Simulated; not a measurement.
# RuNaO2, PBEsol with spin-orbit coupling: a self-consistent calculation at fixed positions

Program: an electronic-structure code (development build), plane waves with its own PAW datasets. The cell is strained, with displaced atoms. It was generated, and needn't be a real material.

## Input

Lengths are in Å, energies in eV and positions fractional. Keys for the starting density, mixing and convergence are left out.

```yaml
crystal:
  lattice:
    - [1.528454, 2.62411, -0.019323]
    - [-1.533356, 2.62694, -0.006485]
    - [-0.021749, -1.777486, 5.541653]
  atoms:
    - { symbol: Ru, position: [0.46101, 0.525039, 0.484577], spin: 2, spin_axis: [-0.00374, -0.30542, 0.95221] }
    - { symbol: Na, position: [0.999761, 0.972554, 0.969001] }
    - { symbol: O, position: [0.269895, 0.251861, 0.697545] }
    - { symbol: O, position: [0.750039, 0.838406, 0.300383] }
kpoints:
  mp_grid: { grid: [7, 7, 3], shift: [0.5, 0.0, 0.0] }
magnetization:
  noncollinear: true
  spin_orbit: true
scf:
  occupations: { method: fermi_dirac }
hamiltonian:
  pseudopotentials: { kind: paw_fr }
  xc: pbesol
basis:
  ecutwfc: 420
```

## Result

- Free energy: -8414.6335 eV per cell, -2103.6584 eV per atom (its zero depends on the PAW datasets)
- Energy extrapolated to zero smearing: -8414.5944 eV per cell
- Valence electrons: 37
- k-points at the start of the run: 147
- Spin: spinor wavefunctions
- Total spin moment of the cell: about (0.5, -0.8, 0.0) μB

Electrons near each atom are the smooth valence density's integral over a sphere (radii in Å: Ru 1.40, Na 1.40, O 0.95). The spheres may overlap, only waves up to 11 Å⁻¹ are summed, and the values aren't ionic charges. The spin moments are the program's own, under a smooth weight round each atom that overlaps its neighbours', so an atom can show some of a neighbour's spin and they needn't add up to the total.

| Atom | Electrons | Spin moment (x, y, z), μB |
|---|---|---|
| Ru 1 | 15.58 | 0.37, -0.57, 0.03 |
| Na 2 | 8.49 | 0.00, 0.00, 0.00 |
| O 3 | 5.68 | 0.08, -0.12, 0.01 |
| O 4 | 5.71 | 0.09, -0.14, 0.01 |

Long-wave Fourier components of the smooth valence density, as the integral over the cell of the density times exp(-iG·r), in electrons:

| h k l | d, Å | Re | Im |
|---|---|---|---|
| 0 0 1 | 5.533 | -9.12 | 0.24 |
| 0 0 2 | 2.766 | 7.80 | 4.06 |
| 0 1 0 | 2.615 | -0.05 | 1.79 |
| 1 0 0 | 2.605 | -2.35 | -2.00 |
| 1 1 -1 | 2.597 | -1.22 | -0.33 |
| 1 0 -1 | 2.527 | 6.81 | 0.52 |
| 0 1 -1 | 2.520 | 6.52 | 0.06 |
| 1 1 0 | 2.496 | 6.84 | 4.36 |
| 0 1 1 | 2.234 | 17.7 | 0.09 |
| 1 1 -2 | 2.229 | 18.3 | -4.15 |
| 1 0 1 | 2.217 | 18.6 | 3.03 |
| 1 0 -2 | 2.080 | 2.89 | -2.71 |
| 0 1 -2 | 2.067 | 1.64 | 0.32 |
| 1 1 1 | 2.050 | 2.01 | -0.20 |

This state isn't known to be the ground state.
